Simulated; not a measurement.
# O8Mo2Hg2, a composed functional: a self-consistent calculation at fixed positions

Program: an electronic-structure code (development build), plane waves with its own PAW datasets. The cell matches entry 2107005 of the Crystallography Open Database, at 0.989 times its volume per atom.

## Input

Lengths are in Å, energies in eV and positions fractional. Keys for the starting density, mixing and convergence are left out.

```yaml
crystal:
  lattice:
    - [5.62069142, 3.01660048, 0.0]
    - [5.62069142, -3.01660048, 0.0]
    - [1.94618807, 0.0, -4.75237879]
  atoms:
    - { symbol: O, position: [0.1888, 0.0076, 0.968] }
    - { symbol: O, position: [0.9924, 0.8112, 0.532] }
    - { symbol: O, position: [0.8112, 0.9924, 0.032] }
    - { symbol: O, position: [0.0076, 0.1888, 0.468] }
    - { symbol: O, position: [0.4782, 0.75, 0.5312] }
    - { symbol: O, position: [0.25, 0.5218, 0.9688] }
    - { symbol: O, position: [0.5218, 0.25, 0.4688] }
    - { symbol: O, position: [0.75, 0.4782, 0.0312] }
    - { symbol: Mo, position: [0.18801, 0.81199, 0.75] }
    - { symbol: Mo, position: [0.81199, 0.18801, 0.25] }
    - { symbol: Hg, position: [0.5, 0.0, 0.0] }
    - { symbol: Hg, position: [0.0, 0.5, 0.5] }
kpoints:
  mp_grid: { grid: [4, 4, 4], shift: [0.5, 0.5, 0.5] }
magnetization:
  spin_polarized: false
scf:
  occupations: { method: fermi_dirac }
  lower_state_search: "off"
hamiltonian:
  pseudopotentials: { kind: paw }
  xc:
    exchange: { pbe: { weight: 1.0, kappa: 0.983, mu: 0.2656 } }
    correlation: lyp
basis:
  ecutwfc: 420
```

## Result

- Free energy: -42312.9374 eV per cell, -3526.0781 eV per atom (its zero depends on the PAW datasets)
- Energy extrapolated to zero smearing: -42312.9374 eV per cell
- Valence electrons: 116
- k-points at the start of the run: 20
- Spin: not polarised

Electrons near each atom are the smooth valence density's integral over a sphere (radii in Å: O 0.95, Mo 1.40, Hg 1.40). The spheres may overlap, only waves up to 11 Å⁻¹ are summed, and the values aren't ionic charges.

| Atom | Electrons |
|---|---|
| O 1 | 5.78 |
| O 2 | 5.78 |
| O 3 | 5.78 |
| O 4 | 5.78 |
| O 5 | 5.75 |
| O 6 | 5.75 |
| O 7 | 5.75 |
| O 8 | 5.75 |
| Mo 9 | 14.12 |
| Mo 10 | 14.12 |
| Hg 11 | 18.64 |
| Hg 12 | 18.64 |

Long-wave Fourier components of the smooth valence density, as its integral over the cell times exp(-iG·r), in electrons:

| h k l | d, Å | Re | Im |
|---|---|---|---|
| 0 1 0 | 5.219 | 12.4 | 0.00 |
| 1 0 0 | 5.219 | 12.4 | 0.00 |
| 1 1 0 | 5.201 | -1.34 | 0.00 |
| 0 1 1 | 3.903 | 4.69 | 0.00 |
| 1 0 1 | 3.903 | -4.69 | 0.00 |
| 0 1 -1 | 3.222 | 41.3 | 0.00 |
| 1 0 -1 | 3.222 | -41.3 | 0.00 |
| 1 2 1 | 3.030 | -39.2 | 0.00 |
| 2 1 1 | 3.030 | 39.2 | 0.00 |
| 1 -1 0 | 3.017 | -30.7 | 0.00 |
| 1 2 0 | 3.006 | 7.91 | 0.00 |
| 2 1 0 | 3.006 | 7.91 | 0.00 |
| 0 2 0 | 2.610 | 14.7 | 0.00 |
| 2 0 0 | 2.610 | 14.7 | 0.00 |

This state isn't known to be the ground state.
